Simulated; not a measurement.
# BeF2, PBE: a self-consistent calculation at fixed positions

Program: an electronic-structure code (development build), plane waves with its own PAW datasets. The system is an isolated atom, molecule or cluster in a periodic box.

## Input

Lengths are in Å, energies in eV and positions fractional. Keys for the starting density, mixing and convergence are left out.

```yaml
crystal:
  lattice:
    - [9.781468, 0.0, 0.0]
    - [0.0, 9.781468, 0.0]
    - [0.0, 0.0, 9.781468]
  atoms:
    - { symbol: Be, position: [0.5, 0.5, 0.5] }
    - { symbol: F, position: [0.619088759, 0.5, 0.582615507] }
    - { symbol: F, position: [0.380911241, 0.5, 0.582615507] }
kpoints:
  mp_grid: { grid: [1, 1, 1], shift: [0.0, 0.0, 0.0] }
magnetization:
  spin_polarized: false
scf:
  occupations: { method: gaussian, width: 0.024 }
  lower_state_search: "off"
hamiltonian:
  pseudopotentials: { kind: paw }
  xc: pbe
total_charge: 1
basis:
  ecutwfc: 420
```

## Result

- Free energy: -1699.2924 eV per cell, -566.4308 eV per atom (its zero depends on the PAW datasets)
- Energy extrapolated to zero smearing: -1699.2836 eV per cell
- Valence electrons: 15
- k-points at the start of the run: 1
- Spin: not polarised

Electrons near each atom are the smooth valence density's integral over a sphere (radii in Å: Be 1.31, F 0.96). The spheres may overlap, only waves up to 11 Å⁻¹ are summed, and the values aren't ionic charges.

| Atom | Electrons |
|---|---|
| Be 1 | 4.71 |
| F 2 | 6.53 |
| F 3 | 6.53 |

Long-wave Fourier components of the smooth valence density, as its integral over the cell times exp(-iG·r), in electrons:

| h k l | d, Å | Re | Im |
|---|---|---|---|
| 0 0 1 | 9.781 | -12.8 | 6.92 |
| 0 1 0 | 9.781 | -14.5 | 0.00 |
| 1 0 0 | 9.781 | -10.9 | 0.00 |
| 0 1 1 | 6.917 | 12.4 | -6.72 |
| 0 1 -1 | 6.917 | 12.4 | 6.72 |
| 1 0 1 | 6.917 | 9.30 | -4.98 |
| 1 0 -1 | 6.917 | 9.30 | 4.98 |
| 1 1 0 | 6.917 | 10.6 | 0.00 |
| 1 -1 0 | 6.917 | 10.6 | 0.00 |
| 1 1 1 | 5.647 | -9.02 | 4.84 |
| 1 1 -1 | 5.647 | -9.02 | -4.84 |
| 1 -1 1 | 5.647 | -9.02 | 4.84 |
| 1 -1 -1 | 5.647 | -9.02 | -4.84 |
| 0 0 2 | 4.891 | 7.16 | -11.1 |

This state isn't known to be the ground state.
